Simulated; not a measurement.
# EuBe2Si2, HSE06: a self-consistent calculation at fixed positions

Program: an electronic-structure code (development build), plane waves with its own PAW datasets. The cell is a known structure type with other elements put in, at an estimated volume. It was generated, and needn't be a real material.

## Input

Lengths are in Å, energies in eV and positions fractional. Keys for the starting density, mixing and convergence are left out.

```yaml
crystal:
  lattice:
    - [0.0, 3.89657736, 0.0]
    - [3.89657736, 0.0, 0.0]
    - [1.94828918, 1.94828918, -5.11021735]
  atoms:
    - { symbol: Eu, position: [0.0, 0.0, 0.0], spin: 7.0 }
    - { symbol: Be, position: [0.75, 0.25, 0.5], spin: 0.0 }
    - { symbol: Be, position: [0.25, 0.75, 0.5], spin: 0.0 }
    - { symbol: Si, position: [0.375, 0.375, 0.25], spin: 0.0 }
    - { symbol: Si, position: [0.625, 0.625, 0.75], spin: 0.0 }
kpoints:
  mp_grid: { grid: [3, 3, 2], shift: [0, 0, 0] }
magnetization:
  spin_polarized: true
scf:
  occupations: { method: cold, width: 0.2668 }
hamiltonian:
  pseudopotentials: { kind: paw }
  xc: hse06
basis:
  ecutwfc: 420
```

## Result

The hybrid ran on the mesh above. Its free energy and density were then corrected to a 5×5×4 mesh, by adding the change that a PBE run showed between the two meshes.

- Free energy: -10228.2639 eV per cell, -2045.6528 eV per atom (its zero depends on the PAW datasets)
- Valence electrons: 29
- k-points at the start of the run: 8
- Spin: collinear
- Total spin moment of the cell: about 6.8 μB

Electrons near each atom are the smooth valence density's integral over a sphere (radii in Å: Eu 1.40, Be 1.31, Si 1.40). The spheres may overlap, only waves up to 11 Å⁻¹ are summed, and the values aren't ionic charges. The spin moments are the program's own, from other spheres that don't overlap.

| Atom | Electrons | Spin moment, μB |
|---|---|---|
| Eu 1 | 14.98 | 6.80 |
| Be 2 | 2.00 | -0.02 |
| Be 3 | 2.00 | -0.02 |
| Si 4 | 3.52 | -0.05 |
| Si 5 | 3.52 | -0.05 |

Long-wave Fourier components of the smooth valence density, as its integral over the cell times exp(-iG·r), in electrons:

| h k l | d, Å | Re | Im |
|---|---|---|---|
| 0 0 1 | 5.110 | 11.0 | 0.00 |
| 0 1 0 | 3.641 | 8.93 | 0.00 |
| 0 1 1 | 3.641 | 8.93 | 0.00 |
| 1 0 0 | 3.641 | 8.93 | 0.00 |
| 1 0 1 | 3.641 | 8.93 | 0.00 |
| 1 1 1 | 2.755 | 9.63 | 0.00 |
| 1 -1 0 | 2.755 | 9.64 | 0.00 |
| 0 1 -1 | 2.565 | 9.31 | 0.00 |
| 1 0 -1 | 2.565 | 9.31 | 0.00 |
| 0 1 2 | 2.565 | 9.30 | 0.00 |
| 1 0 2 | 2.565 | 9.30 | 0.00 |
| 0 0 2 | 2.555 | 7.65 | 0.00 |
| 1 1 0 | 2.425 | 8.38 | 0.00 |
| 1 -1 1 | 2.425 | 8.37 | 0.00 |

This state isn't known to be the ground state.
